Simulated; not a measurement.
# CoO3Ca2As, a composed functional: a self-consistent calculation at fixed positions

Program: an electronic-structure code (development build), plane waves with its own PAW datasets. The cell is a crystal's, with a point defect. It was generated, and needn't be a real material.

## Input

Lengths are in Å, energies in eV and positions fractional. Keys for the starting density, mixing and convergence are left out.

```yaml
crystal:
  lattice:
    - [2.616207, 2.480537, 0.003142]
    - [2.593481, -2.456436, -0.025939]
    - [1.705354, -0.060829, -11.715668]
  atoms:
    - { symbol: Co, position: [0.720925, 0.708739, 0.484048] }
    - { symbol: O, position: [0.196569, 0.158951, 0.503761] }
    - { symbol: O, position: [0.864065, 0.877508, 0.327228] }
    - { symbol: Ca, position: [0.322001, 0.312906, 0.273245] }
    - { symbol: Ca, position: [0.177989, 0.183346, 0.721841] }
    - { symbol: O, position: [0.721604, 0.662379, 0.666156] }
    - { symbol: As, position: [0.71549, 0.881206, 0.008383] }
kpoints:
  mp_grid: { grid: [5, 5, 2], shift: [0.5, 0.5, 0.0] }
magnetization:
  spin_polarized: false
scf:
  occupations: { method: fermi_dirac }
  lower_state_search: "off"
hamiltonian:
  pseudopotentials: { kind: paw }
  xc: { exchange: b88, correlation: pbe }
basis:
  ecutwfc: 420
```

## Result

- Free energy: -15349.5675 eV per cell, -2192.7954 eV per atom (its zero depends on the PAW datasets)
- Energy extrapolated to zero smearing: -15349.4091 eV per cell
- Valence electrons: 70
- k-points at the start of the run: 26
- Spin: not polarised

Electrons near each atom are the smooth valence density's integral over a sphere (radii in Å: Co 1.39, O 0.95, Ca 1.40, As 1.40). The spheres may overlap, only waves up to 11 Å⁻¹ are summed, and the values aren't ionic charges.

| Atom | Electrons |
|---|---|
| Co 1 | 16.14 |
| O 2 | 5.37 |
| O 3 | 5.58 |
| Ca 4 | 8.36 |
| Ca 5 | 8.33 |
| O 6 | 5.52 |
| As 7 | 13.52 |

Long-wave Fourier components of the smooth valence density, as its integral over the cell times exp(-iG·r), in electrons:

| h k l | d, Å | Re | Im |
|---|---|---|---|
| 0 0 1 | 11.707 | -16.7 | -2.43 |
| 0 0 2 | 5.854 | 12.6 | 0.59 |
| 0 0 3 | 3.902 | 9.87 | -4.63 |
| 1 0 0 | 3.584 | -0.80 | 16.7 |
| 0 1 0 | 3.545 | 8.46 | 12.4 |
| 1 0 1 | 3.522 | -1.72 | 2.12 |
| 0 1 1 | 3.502 | 9.39 | -3.66 |
| 1 0 -1 | 3.340 | -3.64 | -2.26 |
| 0 1 -1 | 3.293 | 6.97 | -2.56 |
| 1 0 2 | 3.194 | -5.11 | 25.0 |
| 0 1 2 | 3.193 | 4.67 | 23.5 |
| 1 0 -2 | 2.935 | -3.21 | 21.2 |
| 0 0 4 | 2.927 | 30.0 | 2.64 |
| 0 1 -2 | 2.894 | 6.97 | 18.5 |

This state isn't known to be the ground state.
